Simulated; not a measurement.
# Mg12Fe2, a composed functional: a self-consistent calculation at fixed positions

Program: an electronic-structure code (development build), plane waves with its own PAW datasets. The cell is a known structure type with other elements put in, at an estimated volume. It was generated, and needn't be a real material.

## Input

Lengths are in Å, energies in eV and positions fractional. Keys for the starting density, mixing and convergence are left out.

```yaml
crystal:
  lattice:
    - [0.0, 0.0, 4.587601]
    - [4.50195, -4.50195, 2.293801]
    - [4.50195, 4.50195, -2.293801]
  atoms:
    - { symbol: Mg, position: [0.1032, 0.1108, 0.3172] }
    - { symbol: Mg, position: [0.214, 0.6828, 0.1108] }
    - { symbol: Mg, position: [0.8968, 0.8892, 0.6828] }
    - { symbol: Mg, position: [0.786, 0.3172, 0.8892] }
    - { symbol: Mg, position: [0.3968, 0.3172, 0.1108] }
    - { symbol: Mg, position: [0.286, 0.1108, 0.6828] }
    - { symbol: Mg, position: [0.6032, 0.6828, 0.8892] }
    - { symbol: Mg, position: [0.714, 0.8892, 0.3172] }
    - { symbol: Mg, position: [0.9053, 0.5, 0.3106] }
    - { symbol: Mg, position: [0.4053, 0.6894, 0.5] }
    - { symbol: Mg, position: [0.0947, 0.5, 0.6894] }
    - { symbol: Mg, position: [0.5947, 0.3106, 0.5] }
    - { symbol: Fe, position: [0.25, 0.0, 0.0] }
    - { symbol: Fe, position: [0.75, 0.0, 0.0] }
kpoints:
  mp_grid: { grid: [5, 3, 3], shift: [0.5, 0.0, 0.0] }
magnetization:
  spin_polarized: false
scf:
  occupations: { method: fermi_dirac }
  lower_state_search: "off"
hamiltonian:
  pseudopotentials: { kind: paw }
  xc: { exchange: { rpbe: 0.24, rpw86: 0.76 }, correlation: lyp }
basis:
  ecutwfc: 420
```

## Result

- Free energy: -32181.5982 eV per cell, -2298.6856 eV per atom (its zero depends on the PAW datasets)
- Energy extrapolated to zero smearing: -32181.4977 eV per cell
- Valence electrons: 152
- k-points at the start of the run: 16
- Spin: not polarised

Electrons near each atom are the smooth valence density's integral over a sphere (radii in Å: Mg 1.40, Fe 1.40). The spheres may overlap, only waves up to 11 Å⁻¹ are summed, and the values aren't ionic charges.

| Atom | Electrons |
|---|---|
| Mg 1 | 9.59 |
| Mg 2 | 9.60 |
| Mg 3 | 9.59 |
| Mg 4 | 9.60 |
| Mg 5 | 9.59 |
| Mg 6 | 9.60 |
| Mg 7 | 9.59 |
| Mg 8 | 9.60 |
| Mg 9 | 9.44 |
| Mg 10 | 9.44 |
| Mg 11 | 9.44 |
| Mg 12 | 9.44 |
| Fe 13 | 16.38 |
| Fe 14 | 16.38 |

Long-wave Fourier components of the smooth valence density, as its integral over the cell times exp(-iG·r), in electrons:

| h k l | d, Å | Re | Im |
|---|---|---|---|
| 0 0 1 | 6.367 | 17.8 | 0.00 |
| 0 1 0 | 6.367 | 17.8 | 0.00 |
| 0 1 -1 | 4.502 | 18.9 | 0.00 |
| 0 1 1 | 4.502 | 18.9 | 0.00 |
| 0 0 2 | 3.183 | 13.7 | 0.00 |
| 0 2 0 | 3.183 | 13.7 | 0.00 |
| 1 0 1 | 3.026 | -4.47 | 0.00 |
| 1 1 -2 | 3.026 | -4.46 | 0.00 |
| 1 -1 0 | 3.026 | 4.47 | 0.00 |
| 1 0 -2 | 3.026 | 4.46 | 0.00 |
| 1 1 1 | 3.026 | 4.46 | 0.00 |
| 1 2 0 | 3.026 | -4.46 | 0.00 |
| 1 2 -1 | 3.026 | 4.46 | 0.00 |
| 1 -1 -1 | 3.026 | -4.46 | 0.00 |

This state isn't known to be the ground state.
